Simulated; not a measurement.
# Ag4In2La2, r2SCAN: a self-consistent calculation at fixed positions

Program: an electronic-structure code (development build), plane waves with its own PAW datasets. The cell is disordered. It was generated, and needn't be a real material.

## Input

Lengths are in Å, energies in eV and positions fractional. Keys for the starting density, mixing and convergence are left out.

```yaml
crystal:
  lattice:
    - [5.916715, 0.750946, 0.028571]
    - [-0.516108, 5.770682, -0.740978]
    - [-1.039948, -0.442171, 5.821774]
  atoms:
    - { symbol: Ag, position: [0.395986, 0.041698, 0.135198] }
    - { symbol: Ag, position: [0.614866, 0.511149, 0.278841] }
    - { symbol: Ag, position: [0.157436, 0.223751, 0.765261] }
    - { symbol: Ag, position: [0.709117, 0.056158, 0.742344] }
    - { symbol: In, position: [0.837183, 0.581155, 0.750271] }
    - { symbol: In, position: [0.056001, 0.437167, 0.185914] }
    - { symbol: La, position: [0.918817, 0.959521, 0.279582] }
    - { symbol: La, position: [0.318103, 0.691765, 0.661575] }
kpoints:
  mp_grid: { grid: [3, 3, 3], shift: [0.0, 0.0, 0.0] }
magnetization:
  spin_polarized: false
scf:
  occupations: { method: tetrahedron }
  lower_state_search: "off"
hamiltonian:
  pseudopotentials: { kind: paw }
  xc: r2scan
basis:
  ecutwfc: 500
```

## Result

- Free energy: -54168.7579 eV per cell, -6771.0947 eV per atom (its zero depends on the PAW datasets)
- Valence electrons: 124
- k-points at the start of the run: 14
- Spin: not polarised

Electrons near each atom are the smooth valence density's integral over a sphere (radii in Å: Ag 1.40, In 1.40, La 1.40). The spheres may overlap, only waves up to 11 Å⁻¹ are summed, and the values aren't ionic charges.

| Atom | Electrons |
|---|---|
| Ag 1 | 18.06 |
| Ag 2 | 18.04 |
| Ag 3 | 18.18 |
| Ag 4 | 18.03 |
| In 5 | 11.58 |
| In 6 | 11.62 |
| La 7 | 8.23 |
| La 8 | 8.25 |

Long-wave Fourier components of the smooth valence density, as the integral over the cell of the density times exp(-iG·r), in electrons:

| h k l | d, Å | Re | Im |
|---|---|---|---|
| 1 0 0 | 5.868 | -1.37 | 5.32 |
| 0 1 0 | 5.743 | 3.21 | -15.0 |
| 0 0 1 | 5.740 | 7.48 | 4.18 |
| 1 0 -1 | 4.518 | 1.44 | -22.9 |
| 0 1 -1 | 4.481 | 2.01 | -21.8 |
| 1 1 0 | 4.112 | -20.4 | -13.0 |
| 1 -1 0 | 4.097 | 2.26 | 0.17 |
| 1 1 -1 | 3.829 | -8.19 | 3.88 |
| 1 0 1 | 3.786 | -3.94 | 5.44 |
| 0 1 1 | 3.739 | 15.2 | 4.65 |
| 1 -1 1 | 3.344 | -28.4 | -7.15 |
| 1 -1 -1 | 3.326 | 13.6 | -3.73 |
| 1 1 1 | 3.005 | -26.0 | -10.6 |
| 2 0 0 | 2.934 | -9.06 | -10.1 |

This state isn't known to be the ground state.
